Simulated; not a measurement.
# S4I4Sb4, r2SCAN: a self-consistent calculation at fixed positions

Program: an electronic-structure code (development build), plane waves with its own PAW datasets. The cell is a known structure type with other elements put in, at an estimated volume. It was generated, and needn't be a real material.

## Input

Lengths are in Å, energies in eV and positions fractional. Keys for the starting density, mixing and convergence are left out.

```yaml
crystal:
  lattice:
    - [9.055679, 0.0, 0.0]
    - [0.0, 4.291689, 0.0]
    - [-0.675913, 0.0, 9.991788]
  atoms:
    - { symbol: S, position: [0.097, 0.0389, 0.1814] }
    - { symbol: S, position: [0.403, 0.5389, 0.3186] }
    - { symbol: S, position: [0.903, 0.9611, 0.8186] }
    - { symbol: S, position: [0.597, 0.4611, 0.6814] }
    - { symbol: I, position: [0.2758, 0.4894, 0.9181] }
    - { symbol: I, position: [0.2242, 0.9894, 0.5819] }
    - { symbol: I, position: [0.7242, 0.5106, 0.0819] }
    - { symbol: I, position: [0.7758, 0.0106, 0.4181] }
    - { symbol: Sb, position: [0.3579, 0.1378, 0.1392] }
    - { symbol: Sb, position: [0.1421, 0.6378, 0.3608] }
    - { symbol: Sb, position: [0.6421, 0.8622, 0.8608] }
    - { symbol: Sb, position: [0.8579, 0.3622, 0.6392] }
kpoints:
  mp_grid: { grid: [2, 4, 2], shift: [0.0, 0.0, 0.5] }
magnetization:
  spin_polarized: false
scf:
  occupations: { method: fermi_dirac, width: 0.1372 }
  lower_state_search: "off"
hamiltonian:
  pseudopotentials: { kind: paw }
  xc: r2scan
basis:
  ecutwfc: 500
```

## Result

- Free energy: -59735.7919 eV per cell, -4977.9827 eV per atom (its zero depends on the PAW datasets)
- Energy extrapolated to zero smearing: -59735.7917 eV per cell
- Valence electrons: 152
- k-points at the start of the run: 6
- Spin: not polarised

Electrons near each atom are the smooth valence density's integral over a sphere (radii in Å: S 1.32, I 1.40, Sb 1.40). The spheres may overlap, only waves up to 11 Å⁻¹ are summed, and the values aren't ionic charges.

| Atom | Electrons |
|---|---|
| S 1 | 5.30 |
| S 2 | 5.30 |
| S 3 | 5.30 |
| S 4 | 5.30 |
| I 5 | 15.11 |
| I 6 | 15.11 |
| I 7 | 15.11 |
| I 8 | 15.11 |
| Sb 9 | 12.99 |
| Sb 10 | 12.99 |
| Sb 11 | 12.99 |
| Sb 12 | 12.99 |

Long-wave Fourier components of the smooth valence density, as the integral over the cell of the density times exp(-iG·r), in electrons:

| h k l | d, Å | Re | Im |
|---|---|---|---|
| 1 0 -1 | 6.939 | -9.94 | 0.00 |
| 1 0 1 | 6.487 | -34.6 | 0.00 |
| 0 0 2 | 4.996 | 8.56 | 0.00 |
| 2 0 0 | 4.518 | -53.7 | 0.00 |
| 0 1 1 | 3.943 | -19.0 | 0.00 |
| 0 1 -1 | 3.943 | -19.0 | 0.00 |
| 1 1 0 | 3.877 | 2.37 | 0.00 |
| 1 -1 0 | 3.877 | 2.37 | 0.00 |
| 1 1 -1 | 3.650 | -30.7 | 0.00 |
| 1 -1 -1 | 3.650 | 30.7 | 0.00 |
| 1 1 1 | 3.579 | -6.64 | 0.00 |
| 1 -1 1 | 3.579 | 6.64 | 0.00 |
| 2 0 -2 | 3.469 | -39.5 | 0.00 |
| 0 1 2 | 3.255 | -27.3 | 0.00 |

This state isn't known to be the ground state.
